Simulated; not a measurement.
# K2F4Ta, r2SCAN: a self-consistent calculation at fixed positions

Program: an electronic-structure code (development build), plane waves with its own PAW datasets. The cell is a known structure type with other elements put in, then strained and with its atoms displaced. It was generated, and needn't be a real material.

## Input

Lengths are in Å, energies in eV and positions fractional. Keys for the starting density, mixing and convergence are left out.

```yaml
crystal:
  lattice:
    - [-0.007376, 3.943591, 0.028737]
    - [3.854436, -0.007376, 0.089531]
    - [1.778919, 1.921692, -6.497532]
  atoms:
    - { symbol: K, position: [0.430235, 0.343519, 0.294297] }
    - { symbol: K, position: [0.659011, 0.727806, 0.750917] }
    - { symbol: F, position: [0.045986, 0.499161, 0.998559] }
    - { symbol: F, position: [0.533904, 0.032941, 0.97835] }
    - { symbol: Ta, position: [0.015433, 6.8e-05, 0.01688] }
    - { symbol: F, position: [0.214255, 0.154405, 0.718091] }
    - { symbol: F, position: [0.854212, 0.752302, 0.321294] }
kpoints:
  mp_grid: { grid: [5, 5, 3], shift: [0.5, 0.0, 0.5] }
magnetization:
  spin_polarized: false
scf:
  occupations: { method: fermi_dirac, width: 0.0299 }
  lower_state_search: "off"
hamiltonian:
  pseudopotentials: { kind: paw }
  xc: r2scan
basis:
  ecutwfc: 500
```

## Result

- Free energy: -16270.0135 eV per cell, -2324.2876 eV per atom (its zero depends on the PAW datasets)
- Energy extrapolated to zero smearing: -16270.0042 eV per cell
- Valence electrons: 59
- k-points at the start of the run: 38
- Spin: not polarised

Electrons near each atom are the smooth valence density's integral over a sphere (radii in Å: K 1.40, F 0.96, Ta 1.40). The spheres may overlap, only waves up to 11 Å⁻¹ are summed, and the values aren't ionic charges.

| Atom | Electrons |
|---|---|
| K 1 | 7.96 |
| K 2 | 8.08 |
| F 3 | 6.92 |
| F 4 | 6.91 |
| Ta 5 | 12.35 |
| F 6 | 6.81 |
| F 7 | 6.78 |

Long-wave Fourier components of the smooth valence density, as its integral over the cell times exp(-iG·r), in electrons:

| h k l | d, Å | Re | Im |
|---|---|---|---|
| 0 0 1 | 6.551 | 17.9 | 0.60 |
| 1 0 0 | 3.791 | 4.55 | 0.19 |
| 1 0 1 | 3.761 | 10.1 | -3.10 |
| 0 1 0 | 3.741 | 7.53 | 0.72 |
| 0 1 1 | 3.651 | 7.85 | 3.95 |
| 0 0 2 | 3.276 | -0.74 | 5.27 |
| 0 1 -1 | 2.956 | 6.17 | -6.33 |
| 1 0 -1 | 2.948 | 3.31 | 0.34 |
| 1 0 2 | 2.906 | 4.76 | -4.15 |
| 0 1 2 | 2.826 | 2.12 | -4.22 |
| 1 -1 0 | 2.761 | 13.3 | -4.60 |
| 1 1 1 | 2.749 | 12.3 | -4.23 |
| 1 1 0 | 2.575 | -13.8 | 3.74 |
| 1 -1 1 | 2.565 | -12.8 | 3.26 |

This state isn't known to be the ground state.
